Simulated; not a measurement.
# TlTm, PBE: a self-consistent calculation at fixed positions

Program: an electronic-structure code (development build), plane waves with its own PAW datasets. The cell matches entry 1527556 of the Crystallography Open Database, at 1.082 times its volume per atom.

## Input

Lengths are in Å, energies in eV and positions fractional. Keys for the starting density, mixing and convergence are left out.

```yaml
crystal:
  lattice:
    - [3.810286, 0.0, 0.0]
    - [0.0, 3.810286, 0.0]
    - [0.0, 0.0, 3.810286]
  atoms:
    - { symbol: Tl, position: [0.0, 0.0, 0.0] }
    - { symbol: Tm, position: [0.5, 0.5, 0.5] }
kpoints:
  mp_grid: { grid: [5, 5, 5], shift: [0.5, 0.5, 0.5] }
magnetization:
  spin_polarized: false
scf:
  occupations: { method: fermi_dirac }
  lower_state_search: "off"
hamiltonian:
  pseudopotentials: { kind: paw }
  xc: pbe
basis:
  ecutwfc: 420
```

## Result

- Free energy: -24356.5047 eV per cell, -12178.2524 eV per atom (its zero depends on the PAW datasets)
- Energy extrapolated to zero smearing: -24356.3179 eV per cell
- Valence electrons: 36
- k-points at the start of the run: 10
- Spin: not polarised

Electrons near each atom are the smooth valence density's integral over a sphere (radii in Å: Tl 1.40, Tm 1.40). The spheres may overlap, only waves up to 11 Å⁻¹ are summed, and the values aren't ionic charges.

| Atom | Electrons |
|---|---|
| Tl 1 | 11.41 |
| Tm 2 | 20.82 |

Long-wave Fourier components of the smooth valence density, as its integral over the cell times exp(-iG·r), in electrons:

| h k l | d, Å | Re | Im |
|---|---|---|---|
| 0 0 1 | 3.810 | -9.09 | 0.00 |
| 0 1 0 | 3.810 | -9.09 | 0.00 |
| 1 0 0 | 3.810 | -9.09 | 0.00 |
| 0 1 1 | 2.694 | 20.8 | 0.00 |
| 0 1 -1 | 2.694 | 20.8 | 0.00 |
| 1 0 1 | 2.694 | 20.8 | 0.00 |
| 1 0 -1 | 2.694 | 20.8 | 0.00 |
| 1 1 0 | 2.694 | 20.8 | 0.00 |
| 1 -1 0 | 2.694 | 20.8 | 0.00 |
| 1 1 1 | 2.200 | -8.39 | 0.00 |
| 1 1 -1 | 2.200 | -8.39 | 0.00 |
| 1 -1 1 | 2.200 | -8.39 | 0.00 |
| 1 -1 -1 | 2.200 | -8.39 | 0.00 |
| 0 0 2 | 1.905 | 14.6 | 0.00 |

This state isn't known to be the ground state.
